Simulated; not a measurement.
# TaNi3, a composed functional: a self-consistent calculation at fixed positions

Program: an electronic-structure code (development build), plane waves with its own PAW datasets. The cell is a known structure type with other elements put in, at an estimated volume. It was generated, and needn't be a real material.

## Input

Lengths are in Å, energies in eV and positions fractional. Keys for the starting density, mixing and convergence are left out.

```yaml
crystal:
  lattice:
    - [3.698065, 0.0, 0.0]
    - [0.0, 3.698065, 0.0]
    - [0.0, 0.0, 3.698065]
  atoms:
    - { symbol: Ta, position: [0.0, 0.0, 0.0] }
    - { symbol: Ni, position: [0.0, 0.5, 0.5] }
    - { symbol: Ni, position: [0.5, 0.0, 0.5] }
    - { symbol: Ni, position: [0.5, 0.5, 0.0] }
kpoints:
  mp_grid: { grid: [5, 5, 5], shift: [0.0, 0.0, 0.0] }
magnetization:
  spin_polarized: false
scf:
  occupations: { method: fermi_dirac, width: 0.027 }
  lower_state_search: "off"
hamiltonian:
  pseudopotentials: { kind: paw }
  xc:
    exchange: { pbe: { weight: 1.0, kappa: 0.511, mu: 0.1987 } }
    correlation: lda
basis:
  ecutwfc: 420
```

## Result

- Free energy: -27549.1963 eV per cell, -6887.2991 eV per atom (its zero depends on the PAW datasets)
- Energy extrapolated to zero smearing: -27549.1853 eV per cell
- Valence electrons: 67
- k-points at the start of the run: 10
- Spin: not polarised

Electrons near each atom are the smooth valence density's integral over a sphere (radii in Å: Ta 1.40, Ni 1.38). The spheres may overlap, only waves up to 11 Å⁻¹ are summed, and the values aren't ionic charges.

| Atom | Electrons |
|---|---|
| Ta 1 | 11.34 |
| Ni 2 | 17.97 |
| Ni 3 | 17.97 |
| Ni 4 | 17.97 |

Long-wave Fourier components of the smooth valence density, as the integral over the cell of the density times exp(-iG·r), in electrons:

| h k l | d, Å | Re | Im |
|---|---|---|---|
| 0 0 1 | 3.698 | -6.80 | 0.00 |
| 0 1 0 | 3.698 | -6.80 | 0.00 |
| 1 0 0 | 3.698 | -6.80 | 0.00 |
| 0 1 1 | 2.615 | -7.21 | 0.00 |
| 0 1 -1 | 2.615 | -7.21 | 0.00 |
| 1 0 1 | 2.615 | -7.21 | 0.00 |
| 1 0 -1 | 2.615 | -7.21 | 0.00 |
| 1 1 0 | 2.615 | -7.21 | 0.00 |
| 1 -1 0 | 2.615 | -7.21 | 0.00 |
| 1 1 1 | 2.135 | 37.0 | 0.00 |
| 1 1 -1 | 2.135 | 37.0 | 0.00 |
| 1 -1 1 | 2.135 | 37.0 | 0.00 |
| 1 -1 -1 | 2.135 | 37.0 | 0.00 |
| 0 0 2 | 1.849 | 32.2 | 0.00 |

This state isn't known to be the ground state. Spin polarisation was switched off, and a magnetic state may lie much lower.
